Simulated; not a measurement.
# Cu2S2Ni2O2, PBE: a self-consistent calculation at fixed positions

Program: an electronic-structure code (development build), plane waves with its own PAW datasets. The cell is a known structure type with other elements put in, at an estimated volume. It was generated, and needn't be a real material.

## Input

Lengths are in Å, energies in eV and positions fractional. Keys for the starting density, mixing and convergence are left out.

```yaml
crystal:
  lattice:
    - [3.842592, 0.0, 0.0]
    - [0.0, 3.842592, 0.0]
    - [0.0, 0.0, 8.691803]
  atoms:
    - { symbol: Cu, position: [0.75, 0.25, 0.5] }
    - { symbol: Cu, position: [0.25, 0.75, 0.5] }
    - { symbol: S, position: [0.25, 0.25, 0.3442] }
    - { symbol: S, position: [0.75, 0.75, 0.6558] }
    - { symbol: Ni, position: [0.25, 0.75, 0.0] }
    - { symbol: Ni, position: [0.75, 0.25, 0.0] }
    - { symbol: O, position: [0.25, 0.25, 0.9256] }
    - { symbol: O, position: [0.75, 0.75, 0.0744] }
kpoints:
  mp_grid: { grid: [5, 5, 2], shift: [0.0, 0.0, 0.0] }
magnetization:
  spin_polarized: false
scf:
  occupations: { method: fermi_dirac }
  lower_state_search: "off"
hamiltonian:
  pseudopotentials: { kind: paw }
  xc: pbe
basis:
  ecutwfc: 420
```

## Result

- Free energy: -27865.1878 eV per cell, -3483.1485 eV per atom (its zero depends on the PAW datasets)
- Energy extrapolated to zero smearing: -27865.0237 eV per cell
- Valence electrons: 98
- k-points at the start of the run: 12
- Spin: not polarised

Electrons near each atom are the smooth valence density's integral over a sphere (radii in Å: Cu 1.40, S 1.32, Ni 1.38, O 0.95). The spheres may overlap, only waves up to 11 Å⁻¹ are summed, and the values aren't ionic charges.

| Atom | Electrons |
|---|---|
| Cu 1 | 18.67 |
| Cu 2 | 18.67 |
| S 3 | 5.28 |
| S 4 | 5.28 |
| Ni 5 | 17.58 |
| Ni 6 | 17.58 |
| O 7 | 5.55 |
| O 8 | 5.55 |

Long-wave Fourier components of the smooth valence density, as its integral over the cell times exp(-iG·r), in electrons:

| h k l | d, Å | Re | Im |
|---|---|---|---|
| 0 0 1 | 8.692 | 2.22 | 0.00 |
| 0 0 2 | 4.346 | 66.8 | 0.00 |
| 0 1 1 | 3.514 | -1.02 | 0.00 |
| 0 1 -1 | 3.514 | 1.02 | 0.00 |
| 1 0 1 | 3.514 | -1.02 | 0.00 |
| 1 0 -1 | 3.514 | 1.02 | 0.00 |
| 0 0 3 | 2.897 | 4.03 | 0.00 |
| 0 1 2 | 2.879 | 11.3 | 0.00 |
| 0 1 -2 | 2.879 | -11.3 | 0.00 |
| 1 0 2 | 2.879 | 11.3 | 0.00 |
| 1 0 -2 | 2.879 | -11.3 | 0.00 |
| 1 1 0 | 2.717 | 40.9 | 0.00 |
| 1 -1 0 | 2.717 | -40.9 | 0.00 |
| 1 1 1 | 2.593 | -6.77 | 0.00 |

This state isn't known to be the ground state.
